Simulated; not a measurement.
# Os3Tb3Ga9, r2SCAN: a self-consistent calculation at fixed positions

Program: an electronic-structure code (development build), plane waves with its own PAW datasets. The cell is disordered. It was generated, and needn't be a real material.

## Input

Lengths are in Å, energies in eV and positions fractional. Keys for the starting density, mixing and convergence are left out.

```yaml
crystal:
  lattice:
    - [6.085282, -0.667745, 0.782045]
    - [-0.048159, 7.172264, 0.531406]
    - [-0.630263, 1.376802, 6.755927]
  atoms:
    - { symbol: Os, position: [0.376627, 0.55563, 0.706276] }
    - { symbol: Os, position: [0.593946, 0.650476, 0.010035] }
    - { symbol: Os, position: [0.633517, 0.312792, 0.950841] }
    - { symbol: Tb, position: [0.130132, 0.704509, 0.24223] }
    - { symbol: Tb, position: [0.91784, 0.003558, 0.850584] }
    - { symbol: Tb, position: [0.699857, 0.030616, 0.352862] }
    - { symbol: Ga, position: [0.421836, 0.966427, 0.694023] }
    - { symbol: Ga, position: [0.481525, 0.96579, 0.023559] }
    - { symbol: Ga, position: [0.081281, 0.297059, 0.340118] }
    - { symbol: Ga, position: [0.021179, 0.489237, 0.923046] }
    - { symbol: Ga, position: [0.826568, 0.699639, 0.653974] }
    - { symbol: Ga, position: [0.204341, 0.126469, 0.123096] }
    - { symbol: Ga, position: [0.616576, 0.610485, 0.387035] }
    - { symbol: Ga, position: [0.937332, 0.400205, 0.611822] }
    - { symbol: Ga, position: [0.119188, 0.95652, 0.492468] }
kpoints:
  mp_grid: { grid: [3, 3, 3], shift: [0.0, 0.0, 0.0] }
magnetization:
  spin_polarized: false
scf:
  occupations: { method: fermi_dirac, width: 0.1478 }
hamiltonian:
  pseudopotentials: { kind: paw }
  xc: r2scan
basis:
  ecutwfc: 500
```

## Result

- Free energy: -98156.1609 eV per cell, -6543.7441 eV per atom (its zero depends on the PAW datasets)
- Energy extrapolated to zero smearing: -98155.5770 eV per cell
- Valence electrons: 222
- k-points at the start of the run: 14
- Spin: not polarised

Electrons near each atom are the smooth valence density's integral over a sphere (radii in Å: Os 1.40, Tb 1.40, Ga 1.40). The spheres may overlap, only waves up to 11 Å⁻¹ are summed, and the values aren't ionic charges.

| Atom | Electrons |
|---|---|
| Os 1 | 14.64 |
| Os 2 | 14.82 |
| Os 3 | 14.79 |
| Tb 4 | 16.88 |
| Tb 5 | 16.92 |
| Tb 6 | 16.92 |
| Ga 7 | 12.17 |
| Ga 8 | 12.68 |
| Ga 9 | 12.28 |
| Ga 10 | 12.24 |
| Ga 11 | 12.43 |
| Ga 12 | 12.31 |
| Ga 13 | 12.19 |
| Ga 14 | 12.27 |
| Ga 15 | 12.49 |

Long-wave Fourier components of the smooth valence density, as its integral over the cell times exp(-iG·r), in electrons:

| h k l | d, Å | Re | Im |
|---|---|---|---|
| 0 1 0 | 6.879 | 6.77 | 15.4 |
| 0 0 1 | 6.658 | 8.02 | 6.19 |
| 1 0 0 | 6.132 | 8.98 | 9.41 |
| 0 1 1 | 5.614 | -3.14 | -19.9 |
| 1 -1 0 | 4.857 | -2.49 | 9.36 |
| 1 0 1 | 4.610 | -30.4 | -2.20 |
| 1 0 -1 | 4.418 | -5.67 | 4.60 |
| 1 1 0 | 4.341 | -5.81 | -18.6 |
| 1 -1 -1 | 4.261 | -6.81 | -7.83 |
| 0 1 -1 | 4.239 | 3.36 | 2.04 |
| 1 1 1 | 4.030 | 1.94 | 5.51 |
| 1 -1 1 | 3.656 | -2.98 | -4.08 |
| 0 2 1 | 3.467 | -21.6 | 23.0 |
| 0 2 0 | 3.439 | 35.7 | -17.2 |

This state isn't known to be the ground state.
